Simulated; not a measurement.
# Ir4Th2, r2SCAN: a self-consistent calculation at fixed positions

Program: an electronic-structure code (development build), plane waves with its own PAW datasets. The cell is a known structure type with other elements put in, at an estimated volume. It was generated, and needn't be a real material.

## Input

Lengths are in Å, energies in eV and positions fractional. Keys for the starting density, mixing and convergence are left out.

```yaml
crystal:
  lattice:
    - [0.0, 3.931182, 3.931182]
    - [3.931182, 0.0, 3.931182]
    - [3.931182, 3.931182, 0.0]
  atoms:
    - { symbol: Ir, position: [0.625, 0.625, 0.625] }
    - { symbol: Ir, position: [0.125, 0.625, 0.625] }
    - { symbol: Ir, position: [0.625, 0.625, 0.125] }
    - { symbol: Ir, position: [0.625, 0.125, 0.625] }
    - { symbol: Th, position: [0.0, 0.0, 0.0] }
    - { symbol: Th, position: [0.25, 0.25, 0.25] }
kpoints:
  mp_grid: { grid: [4, 4, 4], shift: [0.0, 0.0, 0.0] }
magnetization:
  spin_polarized: false
scf:
  occupations: { method: gaussian, width: 0.0128 }
  lower_state_search: "off"
hamiltonian:
  pseudopotentials: { kind: paw }
  xc: r2scan
basis:
  ecutwfc: 500
```

## Result

- Free energy: -74288.7511 eV per cell, -12381.4585 eV per atom (its zero depends on the PAW datasets)
- Energy extrapolated to zero smearing: -74288.7503 eV per cell
- Valence electrons: 92
- k-points at the start of the run: 8
- Spin: not polarised

Electrons near each atom are the smooth valence density's integral over a sphere (radii in Å: Ir 1.40, Th 1.40). The spheres may overlap, only waves up to 11 Å⁻¹ are summed, and the values aren't ionic charges.

| Atom | Electrons |
|---|---|
| Ir 1 | 15.99 |
| Ir 2 | 15.99 |
| Ir 3 | 15.99 |
| Ir 4 | 15.99 |
| Th 5 | 8.56 |
| Th 6 | 8.56 |

Long-wave Fourier components of the smooth valence density, as its integral over the cell times exp(-iG·r), in electrons:

| h k l | d, Å | Re | Im |
|---|---|---|---|
| 0 0 1 | 4.539 | -11.9 | 11.9 |
| 0 1 0 | 4.539 | -11.9 | 11.9 |
| 1 0 0 | 4.539 | -11.9 | 11.9 |
| 1 1 1 | 4.539 | -11.9 | -11.9 |
| 0 1 -1 | 2.780 | 6.18 | 0.00 |
| 1 0 -1 | 2.780 | 6.18 | 0.00 |
| 1 1 2 | 2.780 | 6.18 | 0.00 |
| 1 -1 0 | 2.780 | 6.18 | 0.00 |
| 1 2 1 | 2.780 | 6.18 | 0.00 |
| 2 1 1 | 2.780 | 6.18 | 0.00 |
| 0 1 2 | 2.371 | 12.7 | 12.7 |
| 0 2 1 | 2.371 | 12.7 | 12.7 |
| 1 0 2 | 2.371 | 12.7 | 12.7 |
| 1 1 -1 | 2.371 | 12.7 | -12.7 |

This state isn't known to be the ground state.
